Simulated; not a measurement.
# RbCd4As3, a composed functional: a self-consistent calculation at fixed positions

Program: an electronic-structure code (development build), plane waves with its own PAW datasets. The cell is a known structure type with other elements put in, at an estimated volume, with no exact symmetry. It was generated, and needn't be a real material.

## Input

Lengths are in Å, energies in eV and positions fractional. Keys for the starting density, mixing and convergence are left out.

```yaml
crystal:
  lattice:
    - [4.39967503, 0.02512897, 0.02161393]
    - [-2.17807537, 3.79412934, -0.07676187]
    - [-2.133103, 1.04675417, 11.99864004]
  atoms:
    - { symbol: Rb, position: [0.548396, 0.539044, 0.516368] }
    - { symbol: Cd, position: [0.073418, 0.92872, 0.242086] }
    - { symbol: Cd, position: [0.896413, 0.127125, 0.737101] }
    - { symbol: Cd, position: [0.303661, 0.741044, 0.933063] }
    - { symbol: Cd, position: [0.716189, 0.353397, 0.112158] }
    - { symbol: As, position: [0.261682, 0.868904, 0.692538] }
    - { symbol: As, position: [0.761497, 0.219754, 0.295842] }
    - { symbol: As, position: [0.013979, 0.00086, 0.99137] }
kpoints:
  mp_grid: { grid: [5, 5, 2], shift: [0.5, 0.5, 0.0] }
magnetization:
  spin_polarized: false
scf:
  occupations: { method: cold, width: 0.1982 }
  lower_state_search: "off"
hamiltonian:
  pseudopotentials: { kind: paw }
  xc: { exchange: b88, correlation: pbe }
basis:
  ecutwfc: 420
```

## Result

- Free energy: -50973.5643 eV per cell, -6371.6955 eV per atom (its zero depends on the PAW datasets)
- Energy extrapolated to zero smearing: -50973.5658 eV per cell
- Valence electrons: 134
- k-points at the start of the run: 26
- Spin: not polarised

Electrons near each atom are the smooth valence density's integral over a sphere (radii in Å: Rb 1.40, Cd 1.40, As 1.40). The spheres may overlap, only waves up to 11 Å⁻¹ are summed, and the values aren't ionic charges.

| Atom | Electrons |
|---|---|
| Rb 1 | 7.49 |
| Cd 2 | 18.89 |
| Cd 3 | 18.87 |
| Cd 4 | 18.86 |
| Cd 5 | 18.98 |
| As 6 | 14.21 |
| As 7 | 14.40 |
| As 8 | 14.25 |

Long-wave Fourier components of the smooth valence density, as its integral over the cell times exp(-iG·r), in electrons:

| h k l | d, Å | Re | Im |
|---|---|---|---|
| 0 0 1 | 12.025 | 28.7 | -3.33 |
| 0 0 2 | 6.013 | -21.8 | -10.6 |
| 0 0 3 | 4.008 | 24.0 | 7.58 |
| 1 0 0 | 3.803 | 24.0 | 3.53 |
| 0 1 0 | 3.798 | 30.8 | -2.83 |
| 1 -1 -1 | 3.759 | 19.7 | -0.81 |
| 1 0 -1 | 3.751 | -12.0 | -1.62 |
| 1 -1 0 | 3.728 | -16.1 | -8.10 |
| 0 1 1 | 3.697 | -10.2 | 12.5 |
| 0 1 -1 | 3.550 | 20.0 | -2.95 |
| 1 0 1 | 3.513 | 29.2 | -7.38 |
| 1 -1 -2 | 3.462 | 29.9 | 2.46 |
| 1 0 -2 | 3.394 | -33.9 | -8.94 |
| 1 -1 1 | 3.392 | -33.0 | -7.37 |

This state isn't known to be the ground state.
